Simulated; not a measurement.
# N3Eu3B, a composed functional: a self-consistent calculation at fixed positions

Program: an electronic-structure code (development build), plane waves with its own PAW datasets. The cell is a known structure type with other elements put in, then strained and with its atoms displaced. It was generated, and needn't be a real material.

## Input

Lengths are in Å, energies in eV and positions fractional. Keys for the starting density, mixing and convergence are left out.

```yaml
crystal:
  lattice:
    - [3.74255, 0.004835, -0.005677]
    - [0.004835, 3.751691, 0.002802]
    - [-0.013138, 0.006485, 8.679014]
  atoms:
    - { symbol: "N", position: [0.010692, 0.035202, 0.341104] }
    - { symbol: "N", position: [0.97313, 0.026163, 0.65284] }
    - { symbol: Eu, position: [0.516166, 0.456158, 0.28749] }
    - { symbol: Eu, position: [0.530071, 0.515897, 0.734478] }
    - { symbol: "N", position: [0.509359, 0.519033, 0.995545] }
    - { symbol: Eu, position: [0.966728, 0.003756, 0.011168] }
    - { symbol: B, position: [0.970053, 0.993859, 0.502978] }
kpoints:
  mp_grid: { grid: [5, 5, 2], shift: [0.5, 0.5, 0.0] }
magnetization:
  spin_polarized: false
scf:
  occupations: { method: fermi_dirac }
  lower_state_search: "off"
hamiltonian:
  pseudopotentials: { kind: paw }
  xc: { exchange: rpw86, correlation: pbe }
basis:
  ecutwfc: 420
```

## Result

- Free energy: -27799.6489 eV per cell, -3971.3784 eV per atom (its zero depends on the PAW datasets)
- Energy extrapolated to zero smearing: -27798.9946 eV per cell
- Valence electrons: 69
- k-points at the start of the run: 26
- Spin: not polarised

Electrons near each atom are the smooth valence density's integral over a sphere (radii in Å: N 1.02, Eu 1.40, B 1.15). The spheres may overlap, only waves up to 11 Å⁻¹ are summed, and the values aren't ionic charges.

| Atom | Electrons |
|---|---|
| N 1 | 5.00 |
| N 2 | 5.10 |
| Eu 3 | 14.80 |
| Eu 4 | 14.85 |
| N 5 | 4.75 |
| Eu 6 | 14.78 |
| B 7 | 4.26 |

Long-wave Fourier components of the smooth valence density, as its integral over the cell times exp(-iG·r), in electrons:

| h k l | d, Å | Re | Im |
|---|---|---|---|
| 0 0 1 | 8.679 | 7.24 | -0.66 |
| 0 0 2 | 4.340 | -7.97 | 1.54 |
| 0 1 0 | 3.752 | -5.41 | -3.24 |
| 1 0 0 | 3.743 | -5.85 | 6.68 |
| 0 1 1 | 3.446 | 0.40 | 0.09 |
| 0 1 -1 | 3.442 | 8.71 | 3.04 |
| 1 0 -1 | 3.440 | 5.91 | 2.53 |
| 1 0 1 | 3.433 | 2.77 | 0.42 |
| 0 0 3 | 2.893 | 26.8 | -2.96 |
| 0 1 2 | 2.840 | 22.7 | -1.89 |
| 1 0 -2 | 2.838 | 20.2 | 3.63 |
| 0 1 -2 | 2.836 | 19.8 | 5.94 |
| 1 0 2 | 2.830 | 22.0 | -4.28 |
| 1 1 0 | 2.653 | 35.3 | -0.63 |

This state isn't known to be the ground state.
